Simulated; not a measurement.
# Y2B2Ba, r2SCAN: a self-consistent calculation at fixed positions

Program: an electronic-structure code (development build), plane waves with its own PAW datasets. The cell is a known structure type with other elements put in, at an estimated volume. It was generated, and needn't be a real material.

## Input

Lengths are in Å, energies in eV and positions fractional. Keys for the starting density, mixing and convergence are left out.

```yaml
crystal:
  lattice:
    - [0.0, 4.373923, 0.0]
    - [4.373923, 0.0, 0.0]
    - [2.186961, 2.186961, -6.339687]
  atoms:
    - { symbol: "Y", position: [0.75, 0.25, 0.5] }
    - { symbol: "Y", position: [0.25, 0.75, 0.5] }
    - { symbol: B, position: [0.375, 0.375, 0.25] }
    - { symbol: B, position: [0.625, 0.625, 0.75] }
    - { symbol: Ba, position: [0.0, 0.0, 0.0] }
kpoints:
  mp_grid: { grid: [4, 4, 3], shift: [0.5, 0.5, 0.0] }
magnetization:
  spin_polarized: false
scf:
  occupations: { method: cold, width: 0.1155 }
  lower_state_search: "off"
hamiltonian:
  pseudopotentials: { kind: paw }
  xc: r2scan
basis:
  ecutwfc: 500
```

## Result

- Free energy: -13994.5762 eV per cell, -2798.9152 eV per atom (its zero depends on the PAW datasets)
- Energy extrapolated to zero smearing: -13994.5719 eV per cell
- Valence electrons: 38
- k-points at the start of the run: 16
- Spin: not polarised

Electrons near each atom are the smooth valence density's integral over a sphere (radii in Å: Y 1.40, B 1.15, Ba 1.40). The spheres may overlap, only waves up to 11 Å⁻¹ are summed, and the values aren't ionic charges.

| Atom | Electrons |
|---|---|
| Y 1 | 9.02 |
| Y 2 | 9.02 |
| B 3 | 2.39 |
| B 4 | 2.39 |
| Ba 5 | 7.36 |

Long-wave Fourier components of the smooth valence density, as its integral over the cell times exp(-iG·r), in electrons:

| h k l | d, Å | Re | Im |
|---|---|---|---|
| 0 0 1 | 6.340 | -10.4 | 0.00 |
| 0 1 0 | 4.135 | 2.42 | 0.00 |
| 0 1 1 | 4.135 | 2.42 | 0.00 |
| 1 0 0 | 4.135 | 2.42 | 0.00 |
| 1 0 1 | 4.135 | 2.42 | 0.00 |
| 0 0 2 | 3.170 | 11.8 | 0.00 |
| 1 -1 0 | 3.093 | -4.29 | 0.00 |
| 1 1 1 | 3.093 | -4.30 | 0.00 |
| 0 1 2 | 3.039 | 5.59 | 0.00 |
| 0 1 -1 | 3.039 | 5.60 | 0.00 |
| 1 0 2 | 3.039 | 5.59 | 0.00 |
| 1 0 -1 | 3.039 | 5.60 | 0.00 |
| 1 1 2 | 2.780 | 12.4 | 0.00 |
| 1 -1 1 | 2.780 | 12.4 | 0.00 |

This state isn't known to be the ground state.
